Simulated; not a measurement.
# O3TiCe, PBE +U with spin-orbit coupling: a self-consistent calculation at fixed positions

Program: an electronic-structure code (development build), plane waves with its own PAW datasets. The cell is a known structure type with other elements put in, at an estimated volume. It was generated, and needn't be a real material.

## Input

Lengths are in Å, energies in eV and positions fractional. Keys for the starting density, mixing and convergence are left out.

```yaml
crystal:
  lattice:
    - [3.8895, 0.0, 0.0]
    - [0.0, 3.8895, 0.0]
    - [0.0, 0.0, 3.8895]
  atoms:
    - { symbol: O, position: [0.5, 0.5, 0.0] }
    - { symbol: O, position: [0.0, 0.5, 0.5] }
    - { symbol: O, position: [0.5, 0.0, 0.5] }
    - { symbol: Ti, position: [0.5, 0.5, 0.5], spin: 1, spin_axis: [-0.44421, 0.49262, -0.74833] }
    - { symbol: Ce, position: [0.0, 0.0, 0.0], spin: 1, spin_axis: [-0.44421, 0.49262, -0.74833] }
kpoints:
  mp_grid: { grid: [5, 5, 5], shift: [0.5, 0.5, 0.5] }
magnetization:
  noncollinear: true
  spin_orbit: true
scf:
  occupations: { method: fermi_dirac, width: 0.0112 }
hamiltonian:
  pseudopotentials: { kind: paw_fr }
  xc: pbe
  hubbard:
    projectors: all-electron-ortho-atomic
    sites: [{ species: Ce, l: f, u_eff: 2.61 }]
basis:
  ecutwfc: 420
```

## Result

- Free energy: -10791.1163 eV per cell, -2158.2233 eV per atom (its zero depends on the PAW datasets)
- Energy extrapolated to zero smearing: -10791.1160 eV per cell
- Valence electrons: 42
- k-points at the start of the run: 63
- Spin: spinor wavefunctions
- Total spin moment of the cell: about (0.4, 0.2, 0.4) μB

Electrons near each atom are the smooth valence density's integral over a sphere (radii in Å: O 0.95, Ti 1.40, Ce 1.40). The spheres may overlap, only waves up to 11 Å⁻¹ are summed, and the values aren't ionic charges. The spin moments are the program's own, under a smooth weight round each atom that overlaps its neighbours', so an atom can show some of a neighbour's spin and they needn't add up to the total.

| Atom | Electrons | Spin moment (x, y, z), μB |
|---|---|---|
| O 1 | 5.76 | 0.00, 0.00, 0.00 |
| O 2 | 5.76 | 0.00, 0.00, 0.00 |
| O 3 | 5.76 | 0.00, 0.00, 0.00 |
| Ti 4 | 12.35 | -0.02, -0.01, -0.02 |
| Ce 5 | 9.24 | 0.37, 0.18, 0.37 |

Eigenvalues of the Hubbard occupation matrices (spin and orbital together):

- Ce 5 4f: 0.01 0.01 0.01 0.01 0.01 0.01 0.02 0.02 0.02 0.02 0.02 0.05 0.08 0.99

Long-wave Fourier components of the smooth valence density, as the integral over the cell of the density times exp(-iG·r), in electrons:

| h k l | d, Å | Re | Im |
|---|---|---|---|
| 0 0 1 | 3.889 | -7.24 | 0.00 |
| 0 1 0 | 3.889 | -7.24 | 0.00 |
| 1 0 0 | 3.889 | -7.24 | 0.00 |
| 0 1 1 | 2.750 | 6.50 | 0.00 |
| 0 1 -1 | 2.750 | 6.49 | 0.00 |
| 1 0 1 | 2.750 | 6.49 | 0.00 |
| 1 0 -1 | 2.750 | 6.49 | 0.00 |
| 1 1 0 | 2.750 | 6.50 | 0.00 |
| 1 -1 0 | 2.750 | 6.49 | 0.00 |
| 1 1 1 | 2.246 | 7.47 | 0.00 |
| 1 1 -1 | 2.246 | 7.45 | 0.00 |
| 1 -1 1 | 2.246 | 7.48 | 0.00 |
| 1 -1 -1 | 2.246 | 7.45 | 0.00 |
| 0 0 2 | 1.945 | 14.8 | 0.00 |

This state isn't known to be the ground state. An open f shell has many self-consistent states, and a run often ends in a higher one.
